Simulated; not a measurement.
# Au2Zr2, PBE: a self-consistent calculation at fixed positions

Program: an electronic-structure code (development build), plane waves with its own PAW datasets. The cell is a known structure type with other elements put in, then strained and with its atoms displaced. It was generated, and needn't be a real material.

## Input

Lengths are in Å, energies in eV and positions fractional. Keys for the starting density, mixing and convergence are left out.

```yaml
crystal:
  lattice:
    - [3.453584, -0.057832, 0.010243]
    - [-0.057832, 3.439581, 0.014054]
    - [0.019503, 0.026758, 6.631807]
  atoms:
    - { symbol: Au, position: [0.990714, 0.486598, 0.113388] }
    - { symbol: Au, position: [0.500714, 0.967385, 0.899954] }
    - { symbol: Zr, position: [0.000603, 0.468734, 0.64829] }
    - { symbol: Zr, position: [0.50308, 0.971625, 0.356164] }
kpoints:
  mp_grid: { grid: [5, 5, 3], shift: [0.0, 0.5, 0.5] }
magnetization:
  spin_polarized: false
scf:
  occupations: { method: fermi_dirac }
  lower_state_search: "off"
hamiltonian:
  pseudopotentials: { kind: paw }
  xc: pbe
basis:
  ecutwfc: 420
```

## Result

- Free energy: -34668.3242 eV per cell, -8667.0811 eV per atom (its zero depends on the PAW datasets)
- Energy extrapolated to zero smearing: -34668.2843 eV per cell
- Valence electrons: 62
- k-points at the start of the run: 38
- Spin: not polarised

Electrons near each atom are the smooth valence density's integral over a sphere (radii in Å: Au 1.40, Zr 1.40). The spheres may overlap, only waves up to 11 Å⁻¹ are summed, and the values aren't ionic charges.

| Atom | Electrons |
|---|---|
| Au 1 | 17.99 |
| Au 2 | 17.97 |
| Zr 3 | 10.00 |
| Zr 4 | 10.02 |

Long-wave Fourier components of the smooth valence density, as its integral over the cell times exp(-iG·r), in electrons:

| h k l | d, Å | Re | Im |
|---|---|---|---|
| 0 0 1 | 6.631 | 14.3 | -0.95 |
| 1 0 0 | 3.452 | -0.03 | 0.93 |
| 0 1 0 | 3.438 | -0.20 | 1.44 |
| 0 0 2 | 3.316 | 2.34 | -0.38 |
| 1 0 1 | 3.070 | 0.03 | -4.76 |
| 0 1 1 | 3.063 | 0.01 | 6.52 |
| 1 0 -1 | 3.054 | -1.04 | 5.77 |
| 0 1 -1 | 3.042 | 0.61 | -4.03 |
| 1 -1 0 | 2.478 | -27.8 | 4.01 |
| 1 0 2 | 2.399 | -1.34 | -26.1 |
| 0 1 2 | 2.397 | -2.42 | 26.3 |
| 1 1 0 | 2.396 | -26.5 | -4.63 |
| 1 0 -2 | 2.384 | -2.11 | 26.0 |
| 0 1 -2 | 2.377 | 5.70 | -25.0 |

This state isn't known to be the ground state.
